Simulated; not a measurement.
# I4Al4La6, r2SCAN: a self-consistent calculation at fixed positions

Program: an electronic-structure code (development build), plane waves with its own PAW datasets. The cell is a slab in vacuum. It was generated, and needn't be a real material.

## Input

Lengths are in Å, energies in eV and positions fractional. Keys for the starting density, mixing and convergence are left out.

```yaml
crystal:
  lattice:
    - [4.269991, 0.0, 0.0]
    - [1.95733, -10.922146, 0.0]
    - [0.0, 0.0, 19.339118]
  atoms:
    - { symbol: I, position: [0.604053, 0.825035, 0.007322] }
    - { symbol: I, position: [0.41947, 0.14919, 0.020681] }
    - { symbol: Al, position: [0.868725, 0.27789, 0.290176] }
    - { symbol: Al, position: [0.778291, 0.405379, 0.191421] }
    - { symbol: La, position: [0.265269, 0.47553, 0.302306] }
    - { symbol: La, position: [0.407712, 0.176068, 0.185211] }
    - { symbol: La, position: [0.852208, 0.321512, 0.446892] }
    - { symbol: La, position: [0.8022, 0.370846, 0.037061] }
    - { symbol: La, position: [0.004832, 0.979826, 0.333654] }
    - { symbol: La, position: [0.624723, 0.701994, 0.161829] }
    - { symbol: I, position: [0.612027, 0.725296, 0.324943] }
    - { symbol: I, position: [0.051327, 0.931812, 0.173206] }
    - { symbol: Al, position: [0.400758, 0.17031, 0.350352] }
    - { symbol: Al, position: [0.23901, 0.493157, 0.134978] }
kpoints:
  mp_grid: { grid: [4, 2, 1], shift: [0.0, 0.5, 0.0] }
magnetization:
  spin_polarized: false
scf:
  occupations: { method: gaussian, width: 0.0285 }
  lower_state_search: "off"
hamiltonian:
  pseudopotentials: { kind: paw }
  xc: r2scan
basis:
  ecutwfc: 500
```

## Result

- Free energy: -69871.0616 eV per cell, -4990.7901 eV per atom (its zero depends on the PAW datasets)
- Energy extrapolated to zero smearing: -69871.0590 eV per cell
- Valence electrons: 146
- k-points at the start of the run: 4
- Spin: not polarised

Electrons near each atom are the smooth valence density's integral over a sphere (radii in Å: I 1.40, Al 1.40, La 1.40). The spheres may overlap, only waves up to 11 Å⁻¹ are summed, and the values aren't ionic charges.

| Atom | Electrons |
|---|---|
| I 1 | 15.10 |
| I 2 | 15.15 |
| Al 3 | 2.36 |
| Al 4 | 2.37 |
| La 5 | 8.27 |
| La 6 | 8.22 |
| La 7 | 8.15 |
| La 8 | 8.20 |
| La 9 | 8.21 |
| La 10 | 8.17 |
| I 11 | 15.17 |
| I 12 | 15.19 |
| Al 13 | 2.13 |
| Al 14 | 2.17 |

Long-wave Fourier components of the smooth valence density, as the integral over the cell of the density times exp(-iG·r), in electrons:

| h k l | d, Å | Re | Im |
|---|---|---|---|
| 0 0 1 | 19.339 | 35.5 | -87.0 |
| 0 1 0 | 10.922 | 15.6 | 1.63 |
| 0 0 2 | 9.670 | 0.20 | -6.08 |
| 0 1 1 | 9.510 | 25.4 | -4.70 |
| 0 1 -1 | 9.510 | 9.59 | 8.27 |
| 0 1 2 | 7.240 | 0.71 | -26.2 |
| 0 1 -2 | 7.240 | 6.72 | -7.22 |
| 0 0 3 | 6.446 | 29.8 | -8.88 |
| 0 1 3 | 5.551 | -9.18 | 7.39 |
| 0 1 -3 | 5.551 | 11.6 | 6.10 |
| 0 2 0 | 5.461 | -18.7 | 12.6 |
| 0 2 1 | 5.255 | -2.94 | 5.07 |
| 0 2 -1 | 5.255 | -10.6 | -1.06 |
| 0 0 4 | 4.835 | 13.7 | -9.03 |

This state isn't known to be the ground state.
